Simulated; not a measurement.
# Zr4Rh4, PBE: a self-consistent calculation at fixed positions

Program: an electronic-structure code (development build), plane waves with its own PAW datasets. The cell is strained, with displaced atoms. It was generated, and needn't be a real material.

## Input

Lengths are in Å, energies in eV and positions fractional. Keys for the starting density, mixing and convergence are left out.

```yaml
crystal:
  lattice:
    - [6.825752, 0.011211, 0.003035]
    - [0.007457, 4.576729, -0.044281]
    - [0.002463, -0.054021, 5.561142]
  atoms:
    - { symbol: Zr, position: [0.193636, 0.223004, 0.106829] }
    - { symbol: Zr, position: [0.323154, 0.768998, 0.619068] }
    - { symbol: Zr, position: [0.695869, 0.242717, 0.368769] }
    - { symbol: Zr, position: [0.823641, 0.72602, 0.882802] }
    - { symbol: Rh, position: [0.022944, 0.221558, 0.612317], spin: 1, spin_axis: [-0.411, -0.023, -0.91134] }
    - { symbol: Rh, position: [0.472322, 0.735979, 0.096883], spin: 1, spin_axis: [-0.48112, 0.76346, 0.43087] }
    - { symbol: Rh, position: [0.524905, 0.236562, 0.895679], spin: 1, spin_axis: [-0.5005, 0.85401, -0.142] }
    - { symbol: Rh, position: [0.958736, 0.75635, 0.390335], spin: 1, spin_axis: [0.36324, 0.91728, 0.16325] }
kpoints:
  mp_grid: { grid: [3, 4, 3], shift: [0.0, 0.0, 0.0] }
magnetization:
  noncollinear: true
  spin_orbit: false
scf:
  occupations: { method: methfessel_paxton, width: 0.2022 }
hamiltonian:
  pseudopotentials: { kind: paw }
  xc: pbe
basis:
  ecutwfc: 420
```

## Result

- Free energy: -42350.3150 eV per cell, -5293.7894 eV per atom (its zero depends on the PAW datasets)
- Energy extrapolated to zero smearing: -42350.3148 eV per cell
- Valence electrons: 116
- k-points at the start of the run: 36
- Spin: spinor wavefunctions, with every site's spin moment under 0.01 μB

Electrons near each atom are the smooth valence density's integral over a sphere (radii in Å: Zr 1.40, Rh 1.40). The spheres may overlap, only waves up to 11 Å⁻¹ are summed, and the values aren't ionic charges.

| Atom | Electrons |
|---|---|
| Zr 1 | 9.86 |
| Zr 2 | 9.80 |
| Zr 3 | 9.86 |
| Zr 4 | 9.83 |
| Rh 5 | 16.31 |
| Rh 6 | 16.33 |
| Rh 7 | 16.36 |
| Rh 8 | 16.30 |

Long-wave Fourier components of the smooth valence density, as its integral over the cell times exp(-iG·r), in electrons:

| h k l | d, Å | Re | Im |
|---|---|---|---|
| 1 0 0 | 6.826 | -0.08 | 1.51 |
| 0 0 1 | 5.560 | 2.26 | 0.70 |
| 0 1 0 | 4.576 | 4.55 | 0.18 |
| 1 0 1 | 4.313 | -30.5 | -1.84 |
| 1 0 -1 | 4.309 | -34.1 | -1.98 |
| 1 1 0 | 3.807 | 1.44 | -2.58 |
| 1 -1 0 | 3.795 | 2.92 | -2.35 |
| 0 1 -1 | 3.567 | -13.8 | -1.79 |
| 0 1 1 | 3.500 | 8.30 | 0.67 |
| 2 0 0 | 3.413 | 25.5 | 5.05 |
| 1 1 -1 | 3.164 | -13.8 | 0.62 |
| 1 -1 1 | 3.159 | 8.39 | -2.20 |
| 1 1 1 | 3.119 | -9.51 | -0.72 |
| 1 -1 -1 | 3.111 | 8.84 | -0.46 |

This state isn't known to be the ground state.
